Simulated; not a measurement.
# Si2CePt2, r2SCAN: a self-consistent calculation at fixed positions

Program: an electronic-structure code (development build), plane waves with its own PAW datasets. The cell is a known structure type with other elements put in, at an estimated volume. It was generated, and needn't be a real material.

## Input

Lengths are in Å, energies in eV and positions fractional. Keys for the starting density, mixing and convergence are left out.

```yaml
crystal:
  lattice:
    - [0.0, 4.216709, 0.0]
    - [4.216709, 0.0, 0.0]
    - [2.108355, 2.108355, -5.116796]
  atoms:
    - { symbol: Si, position: [0.37, 0.37, 0.26] }
    - { symbol: Si, position: [0.63, 0.63, 0.74] }
    - { symbol: Ce, position: [0.0, 0.0, 0.0] }
    - { symbol: Pt, position: [0.75, 0.25, 0.5] }
    - { symbol: Pt, position: [0.25, 0.75, 0.5] }
kpoints:
  mp_grid: { grid: [5, 5, 4], shift: [0.0, 0.0, 0.0] }
magnetization:
  spin_polarized: false
scf:
  occupations: { method: fermi_dirac }
  lower_state_search: standard
hamiltonian:
  pseudopotentials: { kind: paw }
  xc: r2scan
basis:
  ecutwfc: 500
```

## Result

- Free energy: -32946.5396 eV per cell, -6589.3079 eV per atom (its zero depends on the PAW datasets)
- Energy extrapolated to zero smearing: -32946.4347 eV per cell
- Valence electrons: 56
- k-points at the start of the run: 33
- Spin: not polarised

Electrons near each atom are the smooth valence density's integral over a sphere (radii in Å: Si 1.40, Ce 1.40, Pt 1.40). The spheres may overlap, only waves up to 11 Å⁻¹ are summed, and the values aren't ionic charges.

| Atom | Electrons |
|---|---|
| Si 1 | 3.74 |
| Si 2 | 3.74 |
| Ce 3 | 9.25 |
| Pt 4 | 17.28 |
| Pt 5 | 17.28 |

Long-wave Fourier components of the smooth valence density, as its integral over the cell times exp(-iG·r), in electrons:

| h k l | d, Å | Re | Im |
|---|---|---|---|
| 0 0 1 | 5.117 | -22.0 | 0.00 |
| 0 1 0 | 3.899 | 3.93 | 0.00 |
| 1 0 1 | 3.899 | 3.93 | 0.00 |
| 0 1 1 | 3.899 | 3.93 | 0.00 |
| 1 0 0 | 3.899 | 3.93 | 0.00 |
| 1 1 1 | 2.982 | -15.2 | 0.00 |
| 1 -1 0 | 2.982 | -15.2 | 0.00 |
| 0 1 2 | 2.652 | 4.59 | 0.00 |
| 0 1 -1 | 2.652 | 4.58 | 0.00 |
| 1 0 2 | 2.652 | 4.59 | 0.00 |
| 1 0 -1 | 2.652 | 4.58 | 0.00 |
| 1 1 0 | 2.576 | 21.7 | 0.00 |
| 1 1 2 | 2.576 | 21.7 | 0.00 |
| 1 -1 1 | 2.576 | 21.7 | 0.00 |

This state isn't known to be the ground state.
